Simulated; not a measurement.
# CdWO6Sr2, r2SCAN: a self-consistent calculation at fixed positions

Program: an electronic-structure code (development build), plane waves with its own PAW datasets. The cell is a known structure type with other elements put in, at an estimated volume. It was generated, and needn't be a real material.

## Input

Lengths are in Å, energies in eV and positions fractional. Keys for the starting density, mixing and convergence are left out.

```yaml
crystal:
  lattice:
    - [0.0, 4.113137, 4.113137]
    - [4.113137, 0.0, 4.113137]
    - [4.113137, 4.113137, 0.0]
  atoms:
    - { symbol: Cd, position: [0.5, 0.5, 0.5] }
    - { symbol: W, position: [0.0, 0.0, 0.0] }
    - { symbol: O, position: [0.725, 0.275, 0.275] }
    - { symbol: O, position: [0.275, 0.725, 0.275] }
    - { symbol: O, position: [0.275, 0.725, 0.725] }
    - { symbol: O, position: [0.725, 0.275, 0.725] }
    - { symbol: O, position: [0.275, 0.275, 0.725] }
    - { symbol: O, position: [0.725, 0.725, 0.275] }
    - { symbol: Sr, position: [0.25, 0.25, 0.25] }
    - { symbol: Sr, position: [0.75, 0.75, 0.75] }
kpoints:
  mp_grid: { grid: [4, 4, 4], shift: [0.0, 0.0, 0.0] }
magnetization:
  spin_polarized: false
scf:
  occupations: { method: fermi_dirac }
  lower_state_search: "off"
hamiltonian:
  pseudopotentials: { kind: paw }
  xc: r2scan
basis:
  ecutwfc: 500
```

## Result

- Free energy: -29183.9508 eV per cell, -2918.3951 eV per atom (its zero depends on the PAW datasets)
- Energy extrapolated to zero smearing: -29183.8604 eV per cell
- Valence electrons: 90
- k-points at the start of the run: 8
- Spin: not polarised

Electrons near each atom are the smooth valence density's integral over a sphere (radii in Å: Cd 1.40, W 1.40, O 0.95, Sr 1.40). The spheres may overlap, only waves up to 11 Å⁻¹ are summed, and the values aren't ionic charges.

| Atom | Electrons |
|---|---|
| Cd 1 | 21.11 |
| W 2 | 11.85 |
| O 3 | 5.71 |
| O 4 | 5.71 |
| O 5 | 5.71 |
| O 6 | 5.71 |
| O 7 | 5.71 |
| O 8 | 5.71 |
| Sr 9 | 7.95 |
| Sr 10 | 7.95 |

Long-wave Fourier components of the smooth valence density, as the integral over the cell of the density times exp(-iG·r), in electrons:

| h k l | d, Å | Re | Im |
|---|---|---|---|
| 0 0 1 | 4.749 | -11.5 | 0.00 |
| 0 1 0 | 4.749 | -11.5 | 0.00 |
| 1 0 0 | 4.749 | -11.5 | 0.00 |
| 1 1 1 | 4.749 | -11.5 | 0.00 |
| 0 1 1 | 4.113 | 23.7 | 0.00 |
| 1 0 1 | 4.113 | 23.7 | 0.00 |
| 1 1 0 | 4.113 | 23.7 | 0.00 |
| 0 1 -1 | 2.908 | 20.8 | 0.00 |
| 1 0 -1 | 2.908 | 20.8 | 0.00 |
| 1 1 2 | 2.908 | 20.8 | 0.00 |
| 1 2 1 | 2.908 | 20.8 | 0.00 |
| 1 -1 0 | 2.908 | 20.8 | 0.00 |
| 2 1 1 | 2.908 | 20.8 | 0.00 |
| 0 1 2 | 2.480 | -4.87 | 0.00 |

This state isn't known to be the ground state.
